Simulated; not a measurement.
# F2SbTl, PBE: a self-consistent calculation at fixed positions

Program: an electronic-structure code (development build), plane waves with its own PAW datasets. The cell is a known structure type with other elements put in, at an estimated volume. It was generated, and needn't be a real material.

## Input

Lengths are in Å, energies in eV and positions fractional. Keys for the starting density, mixing and convergence are left out.

```yaml
crystal:
  lattice:
    - [1.915873, 3.318387, 0.0]
    - [-1.915873, 3.318387, 0.0]
    - [0.0, -2.212255, 6.726268]
  atoms:
    - { symbol: F, position: [0.243, 0.243, 0.729] }
    - { symbol: F, position: [0.757, 0.757, 0.271] }
    - { symbol: Sb, position: [0.5, 0.5, 0.5] }
    - { symbol: Tl, position: [0.0, 0.0, 0.0] }
kpoints:
  mp_grid: { grid: [6, 6, 3], shift: [0.0, 0.0, 0.0] }
magnetization:
  spin_polarized: false
scf:
  occupations: { method: fermi_dirac }
  lower_state_search: "off"
hamiltonian:
  pseudopotentials: { kind: paw }
  xc: pbe
basis:
  ecutwfc: 420
```

## Result

- Free energy: -19544.1107 eV per cell, -4886.0277 eV per atom (its zero depends on the PAW datasets)
- Energy extrapolated to zero smearing: -19544.0862 eV per cell
- Valence electrons: 42
- k-points at the start of the run: 34
- Spin: not polarised

Electrons near each atom are the smooth valence density's integral over a sphere (radii in Å: F 0.96, Sb 1.40, Tl 1.40). The spheres may overlap, only waves up to 11 Å⁻¹ are summed, and the values aren't ionic charges.

| Atom | Electrons |
|---|---|
| F 1 | 6.60 |
| F 2 | 6.60 |
| Sb 3 | 12.66 |
| Tl 4 | 11.13 |

Long-wave Fourier components of the smooth valence density, as its integral over the cell times exp(-iG·r), in electrons:

| h k l | d, Å | Re | Im |
|---|---|---|---|
| 0 0 1 | 6.726 | -3.71 | 0.00 |
| 0 0 2 | 3.363 | 6.11 | 0.00 |
| 0 1 0 | 3.274 | -1.27 | 0.00 |
| 1 1 -1 | 3.274 | -1.27 | 0.00 |
| 1 0 0 | 3.274 | -1.27 | 0.00 |
| 0 1 -1 | 3.152 | 5.17 | 0.00 |
| 1 1 0 | 3.152 | 5.17 | 0.00 |
| 1 0 -1 | 3.152 | 5.17 | 0.00 |
| 0 1 1 | 2.772 | 24.9 | 0.00 |
| 1 0 1 | 2.772 | 24.9 | 0.00 |
| 1 1 -2 | 2.772 | 24.9 | 0.00 |
| 0 1 -2 | 2.563 | 0.22 | 0.00 |
| 1 0 -2 | 2.563 | 0.22 | 0.00 |
| 1 1 1 | 2.563 | 0.22 | 0.00 |

This state isn't known to be the ground state.
